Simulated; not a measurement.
# Sr4F4Zn4P4, PBE: a self-consistent calculation at fixed positions

Program: an electronic-structure code (development build), plane waves with its own PAW datasets. The cell is strained, with displaced atoms. It was generated, and needn't be a real material.

## Input

Lengths are in Å, energies in eV and positions fractional. Keys for the starting density, mixing and convergence are left out.

```yaml
crystal:
  lattice:
    - [8.289641, -0.002578, 0.129879]
    - [-0.001289, 4.126367, -0.040173]
    - [4.289974, -0.091085, 9.136194]
  atoms:
    - { symbol: Sr, position: [0.424816, 0.215382, 0.378968] }
    - { symbol: Sr, position: [0.91952, 0.195099, 0.337193] }
    - { symbol: Sr, position: [0.076571, 0.76331, 0.638107] }
    - { symbol: Sr, position: [0.599998, 0.676828, 0.645281] }
    - { symbol: F, position: [0.374293, 0.693351, 0.508546] }
    - { symbol: F, position: [0.875721, 0.755461, 0.495173] }
    - { symbol: F, position: [0.106281, 0.227278, 0.524324] }
    - { symbol: F, position: [0.613926, 0.26562, 0.509335] }
    - { symbol: Zn, position: [0.154596, 0.816621, 0.996308] }
    - { symbol: Zn, position: [0.634321, 0.822633, 0.980659] }
    - { symbol: Zn, position: [0.358546, 0.274387, 0.035142] }
    - { symbol: Zn, position: [0.845218, 0.159882, 0.000511] }
    - { symbol: P, position: [0.262677, 0.738318, 0.178426] }
    - { symbol: P, position: [0.789526, 0.761156, 0.166666] }
    - { symbol: P, position: [0.203301, 0.262658, 0.814631] }
    - { symbol: P, position: [0.692205, 0.280864, 0.832602] }
kpoints:
  mp_grid: { grid: [3, 4, 2], shift: [0.5, 0.5, 0.5] }
magnetization:
  spin_polarized: false
scf:
  occupations: { method: fermi_dirac }
  lower_state_search: "off"
hamiltonian:
  pseudopotentials: { kind: paw }
  xc: pbe
basis:
  ecutwfc: 420
```

## Result

- Free energy: -33725.2199 eV per cell, -2107.8262 eV per atom (its zero depends on the PAW datasets)
- Energy extrapolated to zero smearing: -33725.2198 eV per cell
- Valence electrons: 136
- k-points at the start of the run: 12
- Spin: not polarised

Electrons near each atom are the smooth valence density's integral over a sphere (radii in Å: Sr 1.40, F 0.96, Zn 1.40, P 1.39). The spheres may overlap, only waves up to 11 Å⁻¹ are summed, and the values aren't ionic charges.

| Atom | Electrons |
|---|---|
| Sr 1 | 8.08 |
| Sr 2 | 8.06 |
| Sr 3 | 8.17 |
| Sr 4 | 8.25 |
| F 5 | 6.76 |
| F 6 | 6.76 |
| F 7 | 6.75 |
| F 8 | 6.77 |
| Zn 9 | 11.21 |
| Zn 10 | 11.32 |
| Zn 11 | 11.28 |
| Zn 12 | 11.35 |
| P 13 | 4.53 |
| P 14 | 4.47 |
| P 15 | 4.31 |
| P 16 | 4.54 |

Long-wave Fourier components of the smooth valence density, as its integral over the cell times exp(-iG·r), in electrons:

| h k l | d, Å | Re | Im |
|---|---|---|---|
| 0 0 1 | 9.067 | 4.07 | 0.97 |
| 1 0 1 | 7.629 | -2.60 | -0.43 |
| 1 0 0 | 7.448 | -0.62 | 0.93 |
| 1 0 2 | 4.959 | -9.34 | -1.63 |
| 1 0 -1 | 4.811 | 0.82 | 0.73 |
| 0 0 2 | 4.533 | 50.5 | -5.13 |
| 2 0 1 | 4.143 | 1.22 | -0.65 |
| 0 1 0 | 4.126 | 10.7 | -0.57 |
| 2 0 2 | 3.814 | -15.0 | 2.85 |
| 0 1 -1 | 3.783 | 21.8 | 4.42 |
| 0 1 1 | 3.728 | 2.54 | -3.70 |
| 2 0 0 | 3.724 | -5.24 | -2.25 |
| 1 -1 1 | 3.642 | -1.54 | 7.75 |
| 1 1 0 | 3.621 | 8.85 | 7.13 |

This state isn't known to be the ground state.
